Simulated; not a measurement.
# Fe, a composed functional: a self-consistent calculation at fixed positions

Program: an electronic-structure code (development build), plane waves with its own PAW datasets. The system is an isolated atom, molecule or cluster in a periodic box.

## Input

Lengths are in Å, energies in eV and positions fractional. Keys for the starting density, mixing and convergence are left out.

```yaml
crystal:
  lattice:
    - [8.537179, 0.0, 0.0]
    - [0.0, 8.491105, 0.0]
    - [0.0, 0.0, 8.298446]
  atoms:
    - { symbol: Fe, position: [0.5, 0.5, 0.5], spin: 4.0 }
kpoints:
  mp_grid: { grid: [1, 1, 1], shift: [0.0, 0.0, 0.0] }
magnetization:
  spin_polarized: true
scf:
  occupations: { method: fermi_dirac }
hamiltonian:
  pseudopotentials: { kind: paw }
  xc:
    exchange: { pbe: { weight: 1.0, kappa: 1.196, mu: 0.2594 } }
    correlation: { pbe: { weight: 1.0, beta: 0.047 } }
basis:
  ecutwfc: 420
```

## Result

- Free energy: -4499.2743 eV per cell, -4499.2743 eV per atom (its zero depends on the PAW datasets)
- Energy extrapolated to zero smearing: -4499.1816 eV per cell
- Valence electrons: 16
- k-points at the start of the run: 1
- Spin: collinear
- Total spin moment of the cell: about 4.0 μB

Electrons near each atom are the smooth valence density's integral over a sphere (radii in Å: Fe 1.40). The spheres may overlap, only waves up to 11 Å⁻¹ are summed, and the values aren't ionic charges. The spin moments are the program's own, from other spheres that don't overlap.

| Atom | Electrons | Spin moment, μB |
|---|---|---|
| Fe 1 | 14.72 | 4.00 |

Long-wave Fourier components of the smooth valence density, as its integral over the cell times exp(-iG·r), in electrons:

| h k l | d, Å | Re | Im |
|---|---|---|---|
| 1 0 0 | 8.537 | -15.1 | 0.00 |
| 0 1 0 | 8.491 | -15.1 | 0.00 |
| 0 0 1 | 8.298 | -15.1 | 0.00 |
| 1 1 0 | 6.020 | 14.4 | 0.00 |
| 1 -1 0 | 6.020 | 14.4 | 0.00 |
| 1 0 1 | 5.950 | 14.4 | 0.00 |
| 1 0 -1 | 5.950 | 14.4 | 0.00 |
| 0 1 1 | 5.935 | 14.3 | 0.00 |
| 0 1 -1 | 5.935 | 14.3 | 0.00 |
| 1 1 1 | 4.873 | -13.7 | 0.00 |
| 1 1 -1 | 4.873 | -13.7 | 0.00 |
| 1 -1 1 | 4.873 | -13.7 | 0.00 |
| 1 -1 -1 | 4.873 | -13.7 | 0.00 |
| 2 0 0 | 4.269 | 13.2 | 0.00 |

This state isn't known to be the ground state.
